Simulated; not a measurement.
# SNa4CoO2, a composed functional: a self-consistent calculation at fixed positions

Program: an electronic-structure code (development build), plane waves with its own PAW datasets. The cell is a crystal's, with a point defect. It was generated, and needn't be a real material.

## Input

Lengths are in Å, energies in eV and positions fractional. Keys for the starting density, mixing and convergence are left out.

```yaml
crystal:
  lattice:
    - [4.445272, -0.001338, 0.001833]
    - [-0.001338, 4.445302, 0.001347]
    - [0.003211, 0.002359, 7.781944]
  atoms:
    - { symbol: S, position: [0.483501, 0.512945, 0.523382] }
    - { symbol: Na, position: [0.964554, 0.493957, 0.264548] }
    - { symbol: Na, position: [0.509214, 0.940593, 0.270408] }
    - { symbol: Na, position: [0.024318, 0.513614, 0.715056] }
    - { symbol: Na, position: [0.496739, 0.985796, 0.723807] }
    - { symbol: Co, position: [0.019978, 0.001831, 0.991205] }
    - { symbol: O, position: [0.992858, 0.006404, 0.205869] }
    - { symbol: O, position: [0.955084, 0.989641, 0.76948] }
kpoints:
  mp_grid: { grid: [4, 4, 3], shift: [0.5, 0.5, 0.0] }
magnetization:
  spin_polarized: false
scf:
  occupations: { method: fermi_dirac }
  lower_state_search: "off"
hamiltonian:
  pseudopotentials: { kind: paw }
  xc: { exchange: { pbe: 0.35, rpbe: 0.65 }, correlation: lyp }
basis:
  ecutwfc: 420
```

## Result

- Free energy: -13133.7930 eV per cell, -1641.7241 eV per atom (its zero depends on the PAW datasets)
- Energy extrapolated to zero smearing: -13133.6657 eV per cell
- Valence electrons: 71
- k-points at the start of the run: 24
- Spin: not polarised

Electrons near each atom are the smooth valence density's integral over a sphere (radii in Å: S 1.32, Na 1.40, Co 1.39, O 0.95). The spheres may overlap, only waves up to 11 Å⁻¹ are summed, and the values aren't ionic charges.

| Atom | Electrons |
|---|---|
| S 1 | 5.32 |
| Na 2 | 8.38 |
| Na 3 | 8.38 |
| Na 4 | 8.51 |
| Na 5 | 8.54 |
| Co 6 | 17.64 |
| O 7 | 5.70 |
| O 8 | 5.64 |

Long-wave Fourier components of the smooth valence density, as its integral over the cell times exp(-iG·r), in electrons:

| h k l | d, Å | Re | Im |
|---|---|---|---|
| 0 0 1 | 7.782 | 7.76 | 1.73 |
| 0 1 0 | 4.445 | 20.5 | 4.12 |
| 1 0 0 | 4.445 | 20.4 | 0.24 |
| 0 0 2 | 3.891 | -19.4 | -3.32 |
| 1 0 1 | 3.861 | 21.7 | -0.95 |
| 0 1 1 | 3.861 | 20.5 | -0.12 |
| 0 1 -1 | 3.859 | 19.4 | -1.99 |
| 1 0 -1 | 3.858 | 17.3 | -1.19 |
| 1 -1 0 | 3.144 | -1.72 | 3.01 |
| 1 1 0 | 3.142 | -1.83 | -3.06 |
| 1 0 2 | 2.929 | 1.32 | -4.33 |
| 0 1 2 | 2.929 | 1.85 | -1.35 |
| 0 1 -2 | 2.927 | 2.29 | -5.07 |
| 1 0 -2 | 2.927 | 3.19 | -3.60 |

This state isn't known to be the ground state.
